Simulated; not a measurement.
# Sb10Be10Na10, a composed functional: a self-consistent calculation at fixed positions

Program: an electronic-structure code (development build), plane waves with its own PAW datasets. The cell is a slab in vacuum. It was generated, and needn't be a real material.

## Input

Lengths are in Å, energies in eV and positions fractional. Keys for the starting density, mixing and convergence are left out.

```yaml
crystal:
  lattice:
    - [4.190928, 0.0, 0.0]
    - [-0.315478, 9.371618, 0.0]
    - [0.0, 0.0, 34.61393165]
  atoms:
    - { symbol: Sb, position: [0.561841, 0.264035, 0.24556586] }
    - { symbol: Sb, position: [0.075307, 0.245617, 0.36140863] }
    - { symbol: Sb, position: [0.628247, 0.242709, 0.46947862] }
    - { symbol: Sb, position: [0.106857, 0.269986, 0.57026825] }
    - { symbol: Sb, position: [0.601246, 0.250168, 0.68212226] }
    - { symbol: Sb, position: [0.112382, 0.7358, 0.28815593] }
    - { symbol: Sb, position: [0.556611, 0.738555, 0.39449805] }
    - { symbol: Sb, position: [0.13132, 0.76786, 0.50738877] }
    - { symbol: Sb, position: [0.532832, 0.7639, 0.60575335] }
    - { symbol: Sb, position: [0.053457, 0.787966, 0.71541729] }
    - { symbol: Be, position: [0.560833, 0.747326, 0.25330496] }
    - { symbol: Be, position: [0.090822, 0.758803, 0.35994859] }
    - { symbol: Be, position: [0.568367, 0.777338, 0.46459309] }
    - { symbol: Be, position: [0.091261, 0.769663, 0.57052916] }
    - { symbol: Be, position: [0.580305, 0.784362, 0.67207733] }
    - { symbol: Be, position: [0.133156, 0.254089, 0.28580258] }
    - { symbol: Be, position: [0.571165, 0.238566, 0.39207213] }
    - { symbol: Be, position: [0.100082, 0.241327, 0.50047559] }
    - { symbol: Be, position: [0.516272, 0.281688, 0.6109905] }
    - { symbol: Be, position: [0.099005, 0.281862, 0.71686437] }
    - { symbol: Na, position: [0.602525, 0.014763, 0.32682893] }
    - { symbol: Na, position: [0.091402, 0.992464, 0.43161166] }
    - { symbol: Na, position: [0.582598, 0.035765, 0.53465357] }
    - { symbol: Na, position: [0.014507, 0.007892, 0.63770584] }
    - { symbol: Na, position: [0.546031, 0.023718, 0.75424321] }
    - { symbol: Na, position: [0.600537, 0.505503, 0.32461295] }
    - { symbol: Na, position: [0.994759, 0.49267, 0.43166782] }
    - { symbol: Na, position: [0.622514, 0.516667, 0.53160735] }
    - { symbol: Na, position: [0.03958, 0.522638, 0.6384972] }
    - { symbol: Na, position: [0.568432, 0.520954, 0.75443414] }
kpoints:
  mp_grid: { grid: [4, 2, 1], shift: [0.0, 0.0, 0.0] }
magnetization:
  spin_polarized: false
scf:
  occupations: { method: fermi_dirac, width: 0.0676 }
  lower_state_search: "off"
hamiltonian:
  pseudopotentials: { kind: paw }
  xc: { exchange: { rpbe: 0.62, b88: 0.38 }, correlation: pbesol }
efield:
  axis: 3
  dipole_correction: true
basis:
  ecutwfc: 420
```

## Result

- Free energy: -80919.2112 eV per cell, -2697.3070 eV per atom (its zero depends on the PAW datasets)
- Energy extrapolated to zero smearing: -80919.1395 eV per cell
- Valence electrons: 260
- k-points at the start of the run: 6
- Spin: not polarised

Electrons near each atom are the smooth valence density's integral over a sphere (radii in Å: Sb 1.40, Be 1.31, Na 1.40). The spheres may overlap, only waves up to 11 Å⁻¹ are summed, and the values aren't ionic charges.

| Atom | Electrons |
|---|---|
| Sb 1 | 13.06 |
| Sb 2 | 13.30 |
| Sb 3 | 13.32 |
| Sb 4 | 13.31 |
| Sb 5 | 13.24 |
| Sb 6 | 13.26 |
| Sb 7 | 13.30 |
| Sb 8 | 13.34 |
| Sb 9 | 13.37 |
| Sb 10 | 13.13 |
| Be 11 | 1.49 |
| Be 12 | 1.75 |
| Be 13 | 1.66 |
| Be 14 | 2.05 |
| Be 15 | 1.71 |
| Be 16 | 1.63 |
| Be 17 | 1.76 |
| Be 18 | 1.90 |
| Be 19 | 1.73 |
| Be 20 | 1.54 |
| Na 21 | 8.20 |
| Na 22 | 8.21 |
| Na 23 | 8.26 |
| Na 24 | 8.22 |
| Na 25 | 8.16 |
| Na 26 | 8.21 |
| Na 27 | 8.21 |
| Na 28 | 8.20 |
| Na 29 | 8.19 |
| Na 30 | 8.14 |

Long-wave Fourier components of the smooth valence density, as its integral over the cell times exp(-iG·r), in electrons:

| h k l | d, Å | Re | Im |
|---|---|---|---|
| 0 0 1 | 34.614 | -154 | 2.18 |
| 0 0 2 | 17.307 | -12.9 | -0.30 |
| 0 0 3 | 11.538 | 40.8 | -0.81 |
| 0 1 0 | 9.372 | 2.20 | -1.52 |
| 0 1 1 | 9.046 | -10.8 | 5.08 |
| 0 1 -1 | 9.046 | 6.74 | -6.71 |
| 0 0 4 | 8.653 | 17.5 | -4.08 |
| 0 1 2 | 8.241 | -0.41 | -2.64 |
| 0 1 -2 | 8.241 | 2.40 | 1.59 |
| 0 1 3 | 7.274 | 6.18 | 1.59 |
| 0 1 -3 | 7.274 | -5.63 | 11.2 |
| 0 0 5 | 6.923 | -20.0 | 8.41 |
| 0 1 4 | 6.358 | 8.57 | 1.79 |
| 0 1 -4 | 6.358 | -7.22 | -6.07 |

This state isn't known to be the ground state.
